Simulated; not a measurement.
# K2, r2SCAN: a self-consistent calculation at fixed positions

Program: an electronic-structure code (development build), plane waves with its own PAW datasets. The cell is a crystal's, with a point defect. It was generated, and needn't be a real material.

## Input

Lengths are in Å, energies in eV and positions fractional. Keys for the starting density, mixing and convergence are left out.

```yaml
crystal:
  lattice:
    - [0.010393, 3.969415, 3.924505]
    - [3.840871, 0.058462, 3.876436]
    - [3.794654, 3.875129, 0.104679]
  atoms:
    - { symbol: K, position: [0.224083, 0.256465, 0.269131] }
    - { symbol: K, position: [0.787624, 0.728454, 0.767109] }
kpoints:
  mp_grid: { grid: [4, 4, 4], shift: [0.5, 0.5, 0.0] }
magnetization:
  spin_polarized: false
scf:
  occupations: { method: fermi_dirac, width: 0.0114 }
  lower_state_search: "off"
hamiltonian:
  pseudopotentials: { kind: paw }
  xc: r2scan
basis:
  ecutwfc: 500
```

## Result

- Free energy: -3084.5322 eV per cell, -1542.2661 eV per atom (its zero depends on the PAW datasets)
- Energy extrapolated to zero smearing: -3084.5322 eV per cell
- Valence electrons: 18
- k-points at the start of the run: 32
- Spin: not polarised

Electrons near each atom are the smooth valence density's integral over a sphere (radii in Å: K 1.40). The spheres may overlap, only waves up to 11 Å⁻¹ are summed, and the values aren't ionic charges.

| Atom | Electrons |
|---|---|
| K 1 | 7.82 |
| K 2 | 7.82 |

Long-wave Fourier components of the smooth valence density, as its integral over the cell times exp(-iG·r), in electrons:

| h k l | d, Å | Re | Im |
|---|---|---|---|
| 1 1 1 | 4.512 | -1.35 | 0.14 |
| 1 0 0 | 4.495 | 2.56 | -0.09 |
| 0 1 0 | 4.424 | -1.13 | -0.05 |
| 0 0 1 | 4.352 | -0.08 | 0.01 |
| 1 0 1 | 3.891 | -11.6 | 1.77 |
| 1 1 0 | 3.846 | -11.8 | -0.12 |
| 0 1 1 | 3.812 | -11.8 | 0.78 |
| 2 1 1 | 2.791 | 8.92 | -1.26 |
| 1 -1 0 | 2.736 | 8.84 | -0.74 |
| 1 2 1 | 2.728 | 9.21 | -0.52 |
| 1 1 2 | 2.710 | 8.90 | -1.96 |
| 1 0 -1 | 2.687 | 8.87 | 0.69 |
| 0 1 -1 | 2.683 | 8.92 | 1.45 |
| 2 0 1 | 2.368 | -2.95 | 0.56 |

This state isn't known to be the ground state.
